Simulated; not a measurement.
# S4Ga2Cd, PBE: a self-consistent calculation at fixed positions

Program: an electronic-structure code (development build), plane waves with its own PAW datasets. The cell is a known structure type with other elements put in, then strained and with its atoms displaced. It was generated, and needn't be a real material.

## Input

Lengths are in Å, energies in eV and positions fractional. Keys for the starting density, mixing and convergence are left out.

```yaml
crystal:
  lattice:
    - [0.002094, 5.388662, -0.005287]
    - [5.435414, 0.002094, -0.029958]
    - [2.74674, 2.700317, -5.064631]
  atoms:
    - { symbol: S, position: [0.345027, 0.400869, 0.761579] }
    - { symbol: S, position: [0.6535, 0.168812, 0.24961] }
    - { symbol: S, position: [0.880037, 0.874779, 0.804007] }
    - { symbol: S, position: [0.128686, 0.615289, 0.246769] }
    - { symbol: Ga, position: [0.759704, 0.228477, 0.503321] }
    - { symbol: Ga, position: [0.526045, 0.500757, 0.038596] }
    - { symbol: Cd, position: [0.989917, 0.03978, 0.991681] }
kpoints:
  mp_grid: { grid: [4, 4, 4], shift: [0.5, 0.0, 0.5] }
magnetization:
  spin_polarized: false
scf:
  occupations: { method: fermi_dirac }
  lower_state_search: "off"
hamiltonian:
  pseudopotentials: { kind: paw }
  xc: pbe
basis:
  ecutwfc: 420
```

## Result

- Free energy: -19429.1228 eV per cell, -2775.5890 eV per atom (its zero depends on the PAW datasets)
- Energy extrapolated to zero smearing: -19429.1228 eV per cell
- Valence electrons: 70
- k-points at the start of the run: 32
- Spin: not polarised

Electrons near each atom are the smooth valence density's integral over a sphere (radii in Å: S 1.32, Ga 1.40, Cd 1.40). The spheres may overlap, only waves up to 11 Å⁻¹ are summed, and the values aren't ionic charges.

| Atom | Electrons |
|---|---|
| S 1 | 5.43 |
| S 2 | 5.89 |
| S 3 | 5.81 |
| S 4 | 5.44 |
| Ga 5 | 12.33 |
| Ga 6 | 12.53 |
| Cd 7 | 19.64 |

Long-wave Fourier components of the smooth valence density, as the integral over the cell of the density times exp(-iG·r), in electrons:

| h k l | d, Å | Re | Im |
|---|---|---|---|
| 0 0 1 | 5.047 | 18.5 | -1.78 |
| 0 1 1 | 4.808 | 4.06 | 11.6 |
| 0 1 0 | 4.763 | 5.10 | -15.2 |
| 1 0 1 | 4.758 | 7.86 | -3.88 |
| 1 0 0 | 4.750 | 7.82 | 13.3 |
| 1 1 1 | 3.828 | 14.1 | -6.47 |
| 1 -1 0 | 3.825 | 14.3 | 6.18 |
| 1 1 2 | 3.063 | 26.8 | -16.4 |
| 1 -1 -1 | 3.058 | 33.1 | -7.94 |
| 1 -1 1 | 3.039 | 30.1 | 10.1 |
| 1 1 0 | 3.037 | 32.4 | 7.25 |
| 0 1 2 | 2.875 | 6.37 | -4.89 |
| 1 0 2 | 2.856 | 5.61 | 17.3 |
| 1 0 -1 | 2.851 | 3.73 | -8.87 |

This state isn't known to be the ground state.
